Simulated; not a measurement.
# CuLa, r2SCAN with spin-orbit coupling: a self-consistent calculation at fixed positions

Program: an electronic-structure code (development build), plane waves with its own PAW datasets. The cell is a known structure type with other elements put in, then strained and with its atoms displaced. It was generated, and needn't be a real material.

## Input

Lengths are in Å, energies in eV and positions fractional. Keys for the starting density, mixing and convergence are left out.

```yaml
crystal:
  lattice:
    - [3.688807, 0.101151, 0.020065]
    - [0.101151, 3.706033, 0.029837]
    - [0.020065, 0.029837, 3.689684]
  atoms:
    - { symbol: Cu, position: [0.011655, 0.998456, 0.013039], spin: 1, spin_axis: [0.00544, 0.00809, 0.99995] }
    - { symbol: La, position: [0.498228, 0.480723, 0.484557] }
kpoints:
  mp_grid: { grid: [5, 5, 5], shift: [0.0, 0.5, 0.0] }
magnetization:
  noncollinear: true
  spin_orbit: true
scf:
  occupations: { method: fermi_dirac }
hamiltonian:
  pseudopotentials: { kind: paw_fr }
  xc: r2scan
basis:
  ecutwfc: 500
```

## Result

- Free energy: -12880.4291 eV per cell, -6440.2145 eV per atom (its zero depends on the PAW datasets)
- Energy extrapolated to zero smearing: -12880.3993 eV per cell
- Valence electrons: 30
- k-points at the start of the run: 125
- Spin: spinor wavefunctions, with every site's spin moment under 0.01 μB

Electrons near each atom are the smooth valence density's integral over a sphere (radii in Å: Cu 1.40, La 1.40). The spheres may overlap, only waves up to 11 Å⁻¹ are summed, and the values aren't ionic charges.

| Atom | Electrons |
|---|---|
| Cu 1 | 18.41 |
| La 2 | 8.21 |

Long-wave Fourier components of the smooth valence density, as its integral over the cell times exp(-iG·r), in electrons:

| h k l | d, Å | Re | Im |
|---|---|---|---|
| 0 1 0 | 3.701 | 10.6 | -0.50 |
| 0 0 1 | 3.689 | 10.5 | -1.83 |
| 1 0 0 | 3.684 | 10.5 | -1.23 |
| 1 1 0 | 2.686 | 16.9 | -0.46 |
| 0 1 1 | 2.634 | 16.6 | -0.33 |
| 1 0 1 | 2.620 | 16.5 | -1.78 |
| 1 0 -1 | 2.594 | 16.5 | -0.13 |
| 0 1 -1 | 2.593 | 16.4 | 1.31 |
| 1 -1 0 | 2.543 | 16.2 | -1.42 |
| 1 1 1 | 2.191 | 9.97 | -2.23 |
| 1 1 -1 | 2.152 | 10.0 | 0.15 |
| 1 -1 -1 | 2.097 | 9.98 | 0.36 |
| 1 -1 1 | 2.090 | 9.77 | -1.90 |
| 0 2 0 | 1.851 | 11.6 | 0.43 |

This state isn't known to be the ground state.
